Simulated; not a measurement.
# K2Sb2Mn2, HSE06: a self-consistent calculation at fixed positions

Program: an electronic-structure code (development build), plane waves with its own PAW datasets. The cell matches entry 1521901 of the Crystallography Open Database, at 0.999 times its volume per atom.

## Input

Lengths are in Å, energies in eV and positions fractional. Keys for the starting density, mixing and convergence are left out.

```yaml
crystal:
  lattice:
    - [4.626844, 0.0, 0.0]
    - [0.0, 4.626844, 0.0]
    - [0.0, 0.0, 8.117217]
  atoms:
    - { symbol: K, position: [0.0, 0.5, 0.656] }
    - { symbol: K, position: [0.5, 0.0, 0.344] }
    - { symbol: Sb, position: [0.0, 0.5, 0.196] }
    - { symbol: Sb, position: [0.5, 0.0, 0.804] }
    - { symbol: Mn, position: [0.0, 0.0, 0.0] }
    - { symbol: Mn, position: [0.5, 0.5, 0.0] }
kpoints:
  mp_grid: { grid: [2, 2, 1], shift: [0, 0, 0] }
magnetization:
  spin_polarized: false
scf:
  occupations: { method: fermi_dirac, width: 0.0926 }
hamiltonian:
  pseudopotentials: { kind: paw }
  xc: hse06
basis:
  ecutwfc: 420
```

## Result

The hybrid ran on the mesh above. Its free energy and density were then corrected to a 4×4×3 mesh, by adding the change that a PBE run showed between the two meshes.

- Free energy: -23845.3630 eV per cell, -3974.2272 eV per atom (its zero depends on the PAW datasets)
- Valence electrons: 78
- k-points at the start of the run: 3
- Spin: not polarised

Electrons near each atom are the smooth valence density's integral over a sphere (radii in Å: K 1.40, Sb 1.40, Mn 1.40). The spheres may overlap, only waves up to 11 Å⁻¹ are summed, and the values aren't ionic charges.

| Atom | Electrons |
|---|---|
| K 1 | 7.85 |
| K 2 | 7.85 |
| Sb 3 | 13.16 |
| Sb 4 | 13.16 |
| Mn 5 | 14.06 |
| Mn 6 | 14.06 |

Long-wave Fourier components of the smooth valence density, as its integral over the cell times exp(-iG·r), in electrons:

| h k l | d, Å | Re | Im |
|---|---|---|---|
| 0 0 1 | 8.117 | 28.6 | 0.00 |
| 0 0 2 | 4.059 | 2.01 | 0.00 |
| 0 1 1 | 4.020 | 0.00 | 10.3 |
| 0 1 -1 | 4.020 | 0.00 | -10.3 |
| 1 0 1 | 4.020 | 0.00 | -10.3 |
| 1 0 -1 | 4.020 | 0.00 | 10.3 |
| 1 1 0 | 3.272 | -8.23 | 0.00 |
| 1 -1 0 | 3.272 | -8.23 | 0.00 |
| 0 1 2 | 3.051 | 0.00 | 20.6 |
| 0 1 -2 | 3.051 | 0.00 | -20.6 |
| 1 0 2 | 3.051 | 0.00 | -20.6 |
| 1 0 -2 | 3.051 | 0.00 | 20.6 |
| 1 1 1 | 3.034 | 20.6 | 0.00 |
| 1 1 -1 | 3.034 | 20.6 | 0.00 |

A later search on this cell and these settings reached a state 92 meV per atom lower, so the state above isn't the ground state.
